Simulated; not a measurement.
# DyF, PBE: a self-consistent calculation at fixed positions

Program: an electronic-structure code (development build), plane waves with its own PAW datasets. The cell is a known structure type with other elements put in, then strained and with its atoms displaced. It was generated, and needn't be a real material.

## Input

Lengths are in Å, energies in eV and positions fractional. Keys for the starting density, mixing and convergence are left out.

```yaml
crystal:
  lattice:
    - [3.271918, -0.00896, -0.014994]
    - [-0.00896, 3.30847, -0.031583]
    - [-0.014994, -0.031583, 3.309909]
  atoms:
    - { symbol: Dy, position: [0.934413, 0.011648, 0.080065] }
    - { symbol: F, position: [0.444626, 0.537302, 0.465113] }
kpoints:
  mp_grid: { grid: [6, 5, 5], shift: [0.5, 0.5, 0.0] }
magnetization:
  spin_polarized: false
scf:
  occupations: { method: fermi_dirac }
  lower_state_search: "off"
hamiltonian:
  pseudopotentials: { kind: paw }
  xc: pbe
basis:
  ecutwfc: 420
```

## Result

- Free energy: -11411.1840 eV per cell, -5705.5920 eV per atom (its zero depends on the PAW datasets)
- Energy extrapolated to zero smearing: -11410.8142 eV per cell
- Valence electrons: 27
- k-points at the start of the run: 75
- Spin: not polarised

Electrons near each atom are the smooth valence density's integral over a sphere (radii in Å: Dy 1.40, F 0.96). The spheres may overlap, only waves up to 11 Å⁻¹ are summed, and the values aren't ionic charges.

| Atom | Electrons |
|---|---|
| Dy 1 | 18.03 |
| F 2 | 6.66 |

Long-wave Fourier components of the smooth valence density, as its integral over the cell times exp(-iG·r), in electrons:

| h k l | d, Å | Re | Im |
|---|---|---|---|
| 0 0 1 | 3.309 | 6.34 | -7.79 |
| 0 1 0 | 3.308 | 8.06 | 0.32 |
| 1 0 0 | 3.272 | 7.07 | 3.48 |
| 0 1 -1 | 2.362 | 13.7 | 2.33 |
| 1 0 -1 | 2.337 | 10.9 | 8.83 |
| 1 -1 0 | 2.333 | 13.1 | 7.39 |
| 1 1 0 | 2.320 | 14.3 | 3.96 |
| 0 1 1 | 2.317 | 13.3 | -5.69 |
| 1 0 1 | 2.316 | 14.1 | 1.53 |
| 1 1 -1 | 1.918 | 1.76 | 6.58 |
| 1 -1 1 | 1.913 | 5.64 | -2.85 |
| 1 -1 -1 | 1.900 | 1.01 | 5.51 |
| 1 1 1 | 1.882 | 4.48 | -2.52 |
| 0 0 2 | 1.655 | 6.44 | -4.34 |

This state isn't known to be the ground state.
